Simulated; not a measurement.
# Fe2As4, PBE: a self-consistent calculation at fixed positions

Program: an electronic-structure code (development build), plane waves with its own PAW datasets. The cell is a slab in vacuum. It was generated, and needn't be a real material.

## Input

Lengths are in Å, energies in eV and positions fractional. Keys for the starting density, mixing and convergence are left out.

```yaml
crystal:
  lattice:
    - [6.004229, 0.0, 0.0]
    - [-0.069307, -5.277357, 0.0]
    - [0.0, 0.0, 18.62857482]
  atoms:
    - { symbol: Fe, position: [0.002783, 0.999204, 0.54371174] }
    - { symbol: Fe, position: [0.514182, 0.49339, 0.46296327] }
    - { symbol: As, position: [0.359506, 0.183377, 0.5387994] }
    - { symbol: As, position: [0.617466, 0.834619, 0.53921602] }
    - { symbol: As, position: [0.125769, 0.680403, 0.45628826] }
    - { symbol: As, position: [0.875171, 0.322475, 0.46319059] }
kpoints:
  mp_grid: { grid: [3, 4, 1], shift: [0.5, 0.0, 0.0] }
magnetization:
  spin_polarized: false
scf:
  occupations: { method: fermi_dirac, width: 0.1044 }
  lower_state_search: "off"
hamiltonian:
  pseudopotentials: { kind: paw }
  xc: pbe
efield:
  axis: 3
  dipole_correction: true
  amplitude: 0.232
basis:
  ecutwfc: 420
```

## Result

- Free energy: -28381.4321 eV per cell, -4730.2387 eV per atom (its zero depends on the PAW datasets)
- Energy extrapolated to zero smearing: -28381.2725 eV per cell
- Valence electrons: 92
- k-points at the start of the run: 7
- Spin: not polarised

Electrons near each atom are the smooth valence density's integral over a sphere (radii in Å: Fe 1.40, As 1.40). The spheres may overlap, only waves up to 11 Å⁻¹ are summed, and the values aren't ionic charges.

| Atom | Electrons |
|---|---|
| Fe 1 | 15.60 |
| Fe 2 | 15.65 |
| As 3 | 14.07 |
| As 4 | 14.01 |
| As 5 | 13.96 |
| As 6 | 14.05 |

Long-wave Fourier components of the smooth valence density, as its integral over the cell times exp(-iG·r), in electrons:

| h k l | d, Å | Re | Im |
|---|---|---|---|
| 0 0 1 | 18.629 | -88.0 | 0.36 |
| 0 0 2 | 9.314 | 76.9 | -0.67 |
| 0 0 3 | 6.210 | -60.6 | 0.86 |
| 1 0 0 | 6.004 | 0.54 | -0.34 |
| 1 0 1 | 5.714 | -0.09 | -1.71 |
| 1 0 -1 | 5.714 | -0.57 | 2.16 |
| 0 1 0 | 5.277 | 0.63 | -1.08 |
| 0 1 1 | 5.077 | 0.01 | 13.7 |
| 0 1 -1 | 5.077 | -0.99 | -11.4 |
| 1 0 2 | 5.046 | -0.76 | 3.63 |
| 1 0 -2 | 5.046 | 0.26 | -3.42 |
| 0 0 4 | 4.657 | 41.7 | -0.87 |
| 0 1 2 | 4.592 | -0.80 | -25.0 |
| 0 1 -2 | 4.592 | 0.95 | 22.1 |

This state isn't known to be the ground state.
